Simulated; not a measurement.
# S2Nb, PBEsol: a self-consistent calculation at fixed positions

Program: an electronic-structure code (development build), plane waves with its own PAW datasets. The cell matches entry 1520919 of the Crystallography Open Database, at 0.977 times its volume per atom.

## Input

Lengths are in Å, energies in eV and positions fractional. Keys for the starting density, mixing and convergence are left out.

```yaml
crystal:
  lattice:
    - [3.298169, 0.0, 0.0]
    - [1.649085, -2.869466, 0.0]
    - [0.0, 0.0, -14.694577]
  atoms:
    - { symbol: S, position: [0.253, 0.494, 0.60526] }
    - { symbol: S, position: [0.253, 0.494, 0.39474] }
    - { symbol: Nb, position: [0.9202, 0.1596, 0.5] }
kpoints:
  mp_grid: { grid: [6, 6, 2], shift: [0.0, 0.0, 0.5] }
magnetization:
  spin_polarized: false
scf:
  occupations: { method: gaussian, width: 0.0184 }
  lower_state_search: "off"
hamiltonian:
  pseudopotentials: { kind: paw }
  xc: pbesol
basis:
  ecutwfc: 420
```

## Result

- Free energy: -6268.5175 eV per cell, -2089.5058 eV per atom (its zero depends on the PAW datasets)
- Energy extrapolated to zero smearing: -6268.5163 eV per cell
- Valence electrons: 25
- k-points at the start of the run: 13
- Spin: not polarised

Electrons near each atom are the smooth valence density's integral over a sphere (radii in Å: S 1.32, Nb 1.40). The spheres may overlap, only waves up to 11 Å⁻¹ are summed, and the values aren't ionic charges.

| Atom | Electrons |
|---|---|
| S 1 | 5.44 |
| S 2 | 5.44 |
| Nb 3 | 11.56 |

Long-wave Fourier components of the smooth valence density, as the integral over the cell of the density times exp(-iG·r), in electrons:

| h k l | d, Å | Re | Im |
|---|---|---|---|
| 0 0 1 | 14.695 | -21.7 | 0.00 |
| 0 0 2 | 7.347 | 14.0 | 0.00 |
| 0 0 3 | 4.898 | -6.34 | 0.00 |
| 0 0 4 | 3.674 | 2.16 | 0.00 |
| 0 0 5 | 2.939 | -1.61 | 0.00 |
| 0 1 0 | 2.869 | -1.39 | -5.61 |
| 1 0 0 | 2.860 | 5.53 | -1.74 |
| 1 1 0 | 2.860 | 5.53 | 1.74 |
| 0 1 1 | 2.816 | 0.33 | 5.44 |
| 0 1 -1 | 2.816 | 0.33 | 5.44 |
| 1 0 1 | 2.807 | -5.42 | 0.68 |
| 1 0 -1 | 2.807 | -5.42 | 0.68 |
| 1 1 1 | 2.807 | -5.42 | -0.68 |
| 1 1 -1 | 2.807 | -5.42 | -0.68 |

This state isn't known to be the ground state.
